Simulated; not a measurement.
# Ba2CaOsO6, r2SCAN: a self-consistent calculation at fixed positions

Program: an electronic-structure code (development build), plane waves with its own PAW datasets. The cell is a slab in vacuum. It was generated, and needn't be a real material.

## Input

Lengths are in Å, energies in eV and positions fractional. Keys for the starting density, mixing and convergence are left out.

```yaml
crystal:
  lattice:
    - [5.880436, 0.0, 0.0]
    - [2.89081, -5.100559, 0.0]
    - [0.0, 0.0, 20.64084967]
  atoms:
    - { symbol: Ba, position: [0.480954, 0.439636, 0.52753162] }
    - { symbol: Ba, position: [0.789998, 0.788857, 0.41180475] }
    - { symbol: Ca, position: [0.808034, 0.776047, 0.58819525] }
    - { symbol: Os, position: [0.131391, 0.117226, 0.46903427] }
    - { symbol: O, position: [0.276558, 0.282924, 0.41558907] }
    - { symbol: O, position: [0.442884, 0.961252, 0.52517474] }
    - { symbol: O, position: [0.976205, 0.954803, 0.52327667] }
    - { symbol: O, position: [0.81343, 0.283805, 0.41572132] }
    - { symbol: O, position: [0.981718, 0.425434, 0.52498633] }
    - { symbol: O, position: [0.286188, 0.812635, 0.41412027] }
kpoints:
  mp_grid: { grid: [4, 4, 1], shift: [0.5, 0.5, 0.0] }
magnetization:
  spin_polarized: false
scf:
  occupations: { method: gaussian, width: 0.1277 }
  lower_state_search: "off"
hamiltonian:
  pseudopotentials: { kind: paw }
  xc: r2scan
efield:
  axis: 3
  dipole_correction: true
  amplitude: 0.299
basis:
  ecutwfc: 500
```

## Result

- Free energy: -28563.7132 eV per cell, -2856.3713 eV per atom (its zero depends on the PAW datasets)
- Energy extrapolated to zero smearing: -28563.6769 eV per cell
- Valence electrons: 82
- k-points at the start of the run: 8
- Spin: not polarised

Electrons near each atom are the smooth valence density's integral over a sphere (radii in Å: Ba 1.40, Ca 1.40, Os 1.40, O 0.95). The spheres may overlap, only waves up to 11 Å⁻¹ are summed, and the values aren't ionic charges.

| Atom | Electrons |
|---|---|
| Ba 1 | 7.33 |
| Ba 2 | 7.30 |
| Ca 3 | 8.60 |
| Os 4 | 15.52 |
| O 5 | 5.61 |
| O 6 | 5.69 |
| O 7 | 5.71 |
| O 8 | 5.60 |
| O 9 | 5.71 |
| O 10 | 5.61 |

Long-wave Fourier components of the smooth valence density, as its integral over the cell times exp(-iG·r), in electrons:

| h k l | d, Å | Re | Im |
|---|---|---|---|
| 0 0 1 | 20.641 | -74.9 | -7.86 |
| 0 0 2 | 10.320 | 56.1 | 12.8 |
| 0 0 3 | 6.880 | -32.2 | -12.8 |
| 0 0 4 | 5.160 | 10.3 | 7.99 |
| 1 0 0 | 5.116 | 12.2 | -2.99 |
| 0 1 0 | 5.101 | 11.7 | -2.52 |
| 1 1 0 | 5.073 | -6.68 | -10.9 |
| 1 0 1 | 4.966 | -16.5 | 2.73 |
| 1 0 -1 | 4.966 | -6.42 | 5.06 |
| 0 1 1 | 4.952 | -16.0 | 1.62 |
| 0 1 -1 | 4.952 | -6.26 | 5.43 |
| 1 1 1 | 4.927 | 0.57 | 8.59 |
| 1 1 -1 | 4.927 | 10.4 | 13.4 |
| 1 0 2 | 4.584 | 18.1 | -3.84 |

This state isn't known to be the ground state.
